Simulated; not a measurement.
# O4CuPr2, PBE with on-site exact exchange: a self-consistent calculation at fixed positions

Program: an electronic-structure code (development build), plane waves with its own PAW datasets. The cell is strained, with displaced atoms. It was generated, and needn't be a real material.

## Input

Lengths are in Å, energies in eV and positions fractional. Keys for the starting density, mixing and convergence are left out.

```yaml
crystal:
  lattice:
    - [-0.073463, 4.058427, 0.137335]
    - [4.05119, -0.073463, 0.020644]
    - [1.956967, 1.780294, -6.190322]
  atoms:
    - { symbol: O, position: [0.476261, 0.991875, 0.004464], spin: 0.0 }
    - { symbol: O, position: [0.007105, 0.493123, 0.007562], spin: 0.0 }
    - { symbol: O, position: [0.749098, 0.257666, 0.488581], spin: 0.0 }
    - { symbol: O, position: [0.241336, 0.777421, 0.491478], spin: 0.0 }
    - { symbol: Cu, position: [0.000284, 0.992175, 0.009054], spin: 1.0 }
    - { symbol: Pr, position: [0.360558, 0.361596, 0.286747], spin: 2.0 }
    - { symbol: Pr, position: [0.645369, 0.647377, 0.701612], spin: 2.0 }
kpoints:
  mp_grid: { grid: [5, 5, 3], shift: [0.5, 0.5, 0.0] }
magnetization:
  spin_polarized: true
scf:
  occupations: { method: fermi_dirac, width: 0.0675 }
hamiltonian:
  pseudopotentials: { kind: paw }
  xc: pbe
  hubbard:
    projectors: all-electron-ortho-atomic
    sites:
      - { species: Cu, l: d, exx: { coeff: 0.26 } }
      - { species: Pr, l: f, exx: { coeff: 0.18 } }
basis:
  ecutwfc: 420
```

## Result

- Free energy: -22754.7786 eV per cell, -3250.6827 eV per atom (its zero depends on the PAW datasets)
- Energy extrapolated to zero smearing: -22754.7600 eV per cell
- Valence electrons: 69
- k-points at the start of the run: 38
- Spin: collinear
- Total spin moment of the cell: about 4.7 μB

Electrons near each atom are the smooth valence density's integral over a sphere (radii in Å: O 0.95, Cu 1.40, Pr 1.40). The spheres may overlap, only waves up to 11 Å⁻¹ are summed, and the values aren't ionic charges. The spin moments are the program's own, from other spheres that don't overlap.

| Atom | Electrons | Spin moment, μB |
|---|---|---|
| O 1 | 5.64 | 0.09 |
| O 2 | 5.64 | 0.09 |
| O 3 | 5.68 | -0.01 |
| O 4 | 5.67 | -0.01 |
| Cu 5 | 18.69 | 0.62 |
| Pr 6 | 10.36 | 1.74 |
| Pr 7 | 10.32 | 1.86 |

Long-wave Fourier components of the smooth valence density, as its integral over the cell times exp(-iG·r), in electrons:

| h k l | d, Å | Re | Im |
|---|---|---|---|
| 0 0 1 | 6.258 | 12.0 | -2.36 |
| 1 0 0 | 3.932 | 6.65 | -0.84 |
| 0 1 0 | 3.866 | 7.07 | 1.02 |
| 0 1 1 | 3.839 | 6.23 | -0.03 |
| 1 0 1 | 3.778 | 6.89 | -2.20 |
| 0 0 2 | 3.129 | 23.0 | -1.94 |
| 1 0 -1 | 3.010 | 24.5 | -0.54 |
| 0 1 -1 | 2.923 | 23.6 | 0.90 |
| 1 -1 0 | 2.917 | 7.22 | -1.94 |
| 0 1 2 | 2.888 | 24.8 | -0.27 |
| 1 1 1 | 2.812 | 6.87 | -0.62 |
| 1 0 2 | 2.812 | 23.4 | -2.10 |
| 1 -1 -1 | 2.686 | 11.3 | 0.44 |
| 1 1 0 | 2.620 | 11.7 | -0.76 |

A later search on this cell and these settings reached a state 1.7 meV per atom lower, so the state above isn't the ground state. An open f shell has many self-consistent states, and a run often ends in a higher one.
